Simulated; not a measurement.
# Re8B8, a composed functional: a self-consistent calculation at fixed positions

Program: an electronic-structure code (development build), plane waves with its own PAW datasets. The cell matches entry 1511506 of the Crystallography Open Database, at 1.016 times its volume per atom.

## Input

Lengths are in Å, energies in eV and positions fractional. Keys for the starting density, mixing and convergence are left out.

```yaml
crystal:
  lattice:
    - [-5.32188855, 5.32188855, 2.11196427]
    - [5.32188855, -5.32188855, 2.11196427]
    - [5.32188855, 5.32188855, -2.11196427]
  atoms:
    - { symbol: Re, position: [0.0031, 0.625, 0.3781] }
    - { symbol: Re, position: [0.625, 0.7469, 0.6219] }
    - { symbol: Re, position: [0.7469, 0.625, 0.1219] }
    - { symbol: Re, position: [0.625, 0.0031, 0.8781] }
    - { symbol: Re, position: [0.9969, 0.375, 0.6219] }
    - { symbol: Re, position: [0.375, 0.9969, 0.1219] }
    - { symbol: Re, position: [0.2531, 0.375, 0.8781] }
    - { symbol: Re, position: [0.375, 0.2531, 0.3781] }
    - { symbol: B, position: [0.576, 0.144, 0.432] }
    - { symbol: B, position: [0.144, 0.212, 0.568] }
    - { symbol: B, position: [0.212, 0.144, 0.068] }
    - { symbol: B, position: [0.144, 0.576, 0.932] }
    - { symbol: B, position: [0.424, 0.856, 0.568] }
    - { symbol: B, position: [0.856, 0.424, 0.068] }
    - { symbol: B, position: [0.788, 0.856, 0.932] }
    - { symbol: B, position: [0.856, 0.788, 0.432] }
kpoints:
  mp_grid: { grid: [5, 5, 3], shift: [0.5, 0.5, 0.5] }
magnetization:
  spin_polarized: false
scf:
  occupations: { method: fermi_dirac }
  lower_state_search: "off"
hamiltonian:
  pseudopotentials: { kind: paw }
  xc: { exchange: slater, correlation: lyp }
basis:
  ecutwfc: 420
```

## Result

- Free energy: -85219.3390 eV per cell, -5326.2087 eV per atom (its zero depends on the PAW datasets)
- Energy extrapolated to zero smearing: -85219.1888 eV per cell
- Valence electrons: 144
- k-points at the start of the run: 24
- Spin: not polarised

Electrons near each atom are the smooth valence density's integral over a sphere (radii in Å: Re 1.40, B 1.15). The spheres may overlap, only waves up to 11 Å⁻¹ are summed, and the values aren't ionic charges.

| Atom | Electrons |
|---|---|
| Re 1 | 13.89 |
| Re 2 | 13.89 |
| Re 3 | 13.89 |
| Re 4 | 13.89 |
| Re 5 | 13.89 |
| Re 6 | 13.89 |
| Re 7 | 13.89 |
| Re 8 | 13.89 |
| B 9 | 3.12 |
| B 10 | 3.12 |
| B 11 | 3.12 |
| B 12 | 3.12 |
| B 13 | 3.12 |
| B 14 | 3.12 |
| B 15 | 3.12 |
| B 16 | 3.12 |

Long-wave Fourier components of the smooth valence density, as its integral over the cell times exp(-iG·r), in electrons:

| h k l | d, Å | Re | Im |
|---|---|---|---|
| 1 -1 1 | 5.322 | -49.8 | 0.00 |
| 1 -1 -1 | 5.322 | 49.8 | 0.00 |
| 0 1 0 | 3.926 | -6.82 | 0.00 |
| 0 1 -1 | 3.926 | 6.82 | 0.00 |
| 1 0 0 | 3.926 | -6.82 | 0.00 |
| 1 0 -1 | 3.926 | -6.82 | 0.00 |
| 0 0 2 | 3.763 | 12.4 | 0.00 |
| 2 -2 0 | 3.763 | 12.4 | 0.00 |
| 0 1 1 | 3.159 | 13.5 | 0.00 |
| 0 1 -2 | 3.159 | -13.5 | 0.00 |
| 1 0 1 | 3.159 | -13.5 | 0.00 |
| 1 0 -2 | 3.159 | -13.5 | 0.00 |
| 1 -2 0 | 3.159 | -13.5 | 0.00 |
| 1 -2 1 | 3.159 | -13.5 | 0.00 |

This state isn't known to be the ground state.
